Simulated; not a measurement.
# ThB6, a composed functional: a self-consistent calculation at fixed positions

Program: an electronic-structure code (development build), plane waves with its own PAW datasets. The cell is strained, with displaced atoms. It was generated, and needn't be a real material.

## Input

Lengths are in Å, energies in eV and positions fractional. Keys for the starting density, mixing and convergence are left out.

```yaml
crystal:
  lattice:
    - [4.060293, 0.011276, -0.045611]
    - [0.011276, 4.066239, 0.084888]
    - [-0.045611, 0.084888, 4.166593]
  atoms:
    - { symbol: Th, position: [0.50172, 0.499753, 0.500056] }
    - { symbol: B, position: [0.295029, 0.000335, 0.001374] }
    - { symbol: B, position: [0.995476, 0.290808, 0.995048] }
    - { symbol: B, position: [0.699342, 0.998924, 0.994217] }
    - { symbol: B, position: [1.0e-05, 0.704032, 0.993072] }
    - { symbol: B, position: [0.002914, 0.994901, 0.294733] }
    - { symbol: B, position: [0.993083, 0.996514, 0.707051] }
kpoints:
  mp_grid: { grid: [5, 5, 4], shift: [0.0, 0.0, 0.0] }
magnetization:
  spin_polarized: false
scf:
  occupations: { method: fermi_dirac, width: 0.0247 }
  lower_state_search: "off"
hamiltonian:
  pseudopotentials: { kind: paw }
  xc: { exchange: r2scan, correlation: pbesol }
basis:
  ecutwfc: 500
```

## Result

- Free energy: -14207.1791 eV per cell, -2029.5970 eV per atom (its zero depends on the PAW datasets)
- Energy extrapolated to zero smearing: -14207.1781 eV per cell
- Valence electrons: 30
- k-points at the start of the run: 51
- Spin: not polarised

Electrons near each atom are the smooth valence density's integral over a sphere (radii in Å: Th 1.40, B 1.15). The spheres may overlap, only waves up to 11 Å⁻¹ are summed, and the values aren't ionic charges.

| Atom | Electrons |
|---|---|
| Th 1 | 8.52 |
| B 2 | 3.83 |
| B 3 | 3.82 |
| B 4 | 3.82 |
| B 5 | 3.81 |
| B 6 | 3.69 |
| B 7 | 3.79 |

Long-wave Fourier components of the smooth valence density, as its integral over the cell times exp(-iG·r), in electrons:

| h k l | d, Å | Re | Im |
|---|---|---|---|
| 0 0 1 | 4.163 | 0.76 | 0.23 |
| 0 1 0 | 4.064 | 0.81 | 0.09 |
| 1 0 0 | 4.059 | 0.71 | 0.16 |
| 0 1 1 | 2.970 | 5.03 | -0.01 |
| 1 0 -1 | 2.939 | 4.99 | -0.13 |
| 1 1 0 | 2.881 | 4.61 | 0.03 |
| 1 0 1 | 2.874 | 4.43 | 0.07 |
| 1 -1 0 | 2.863 | 4.49 | -0.10 |
| 0 1 -1 | 2.850 | 4.56 | -0.04 |
| 1 -1 -1 | 2.410 | -3.84 | 0.04 |
| 1 1 1 | 2.384 | -3.88 | -0.05 |
| 1 1 -1 | 2.354 | -3.49 | -0.01 |
| 1 -1 1 | 2.311 | -3.49 | 0.01 |
| 0 0 2 | 2.082 | 2.81 | 0.16 |

This state isn't known to be the ground state.
